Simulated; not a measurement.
# Al3Tm2Si2, r2SCAN: a self-consistent calculation at fixed positions

Program: an electronic-structure code (development build), plane waves with its own PAW datasets. The cell is a slab in vacuum. It was generated, and needn't be a real material.

## Input

Lengths are in Å, energies in eV and positions fractional. Keys for the starting density, mixing and convergence are left out.

```yaml
crystal:
  lattice:
    - [5.247825, 0.0, 0.0]
    - [1.24619, -3.576005, 0.0]
    - [0.0, 0.0, 13.585141]
  atoms:
    - { symbol: Al, position: [0.16212, 0.937497, 0.361096] }
    - { symbol: Tm, position: [0.334505, 0.355496, 0.212625] }
    - { symbol: Tm, position: [0.779083, 0.616992, 0.044854] }
    - { symbol: Al, position: [0.734693, 0.660868, 0.302017] }
    - { symbol: Al, position: [0.569166, 0.266743, 0.427395] }
    - { symbol: Si, position: [0.212794, 0.914371, 0.06246] }
    - { symbol: Si, position: [0.885134, 0.069905, 0.192449] }
kpoints:
  mp_grid: { grid: [4, 5, 1], shift: [0.0, 0.0, 0.0] }
magnetization:
  spin_polarized: false
scf:
  occupations: { method: fermi_dirac }
  lower_state_search: standard
hamiltonian:
  pseudopotentials: { kind: paw }
  xc: r2scan
basis:
  ecutwfc: 500
```

## Result

- Free energy: -28742.7190 eV per cell, -4106.1027 eV per atom (its zero depends on the PAW datasets)
- Energy extrapolated to zero smearing: -28742.3925 eV per cell
- Valence electrons: 63
- k-points at the start of the run: 11
- Spin: not polarised

Electrons near each atom are the smooth valence density's integral over a sphere (radii in Å: Al 1.40, Tm 1.40, Si 1.40). The spheres may overlap, only waves up to 11 Å⁻¹ are summed, and the values aren't ionic charges.

| Atom | Electrons |
|---|---|
| Al 1 | 1.96 |
| Tm 2 | 21.10 |
| Tm 3 | 20.96 |
| Al 4 | 2.25 |
| Al 5 | 1.85 |
| Si 6 | 3.37 |
| Si 7 | 3.68 |

Long-wave Fourier components of the smooth valence density, as its integral over the cell times exp(-iG·r), in electrons:

| h k l | d, Å | Re | Im |
|---|---|---|---|
| 0 0 1 | 13.585 | 26.4 | -39.1 |
| 0 0 2 | 6.793 | -1.97 | -20.0 |
| 1 0 0 | 4.955 | -4.51 | 2.21 |
| 1 0 1 | 4.655 | -6.39 | 18.9 |
| 1 0 -1 | 4.655 | 12.4 | 5.43 |
| 0 0 3 | 4.528 | 1.32 | -2.25 |
| 1 0 2 | 4.003 | 11.7 | 26.8 |
| 1 0 -2 | 4.003 | 7.73 | 25.3 |
| 0 1 0 | 3.576 | -20.2 | -1.64 |
| 1 1 0 | 3.497 | -16.8 | 4.51 |
| 0 1 1 | 3.458 | -22.6 | 20.3 |
| 0 1 -1 | 3.458 | -3.33 | -3.25 |
| 0 0 4 | 3.396 | 16.6 | -2.19 |
| 1 1 1 | 3.386 | -1.38 | 0.89 |

This state isn't known to be the ground state.
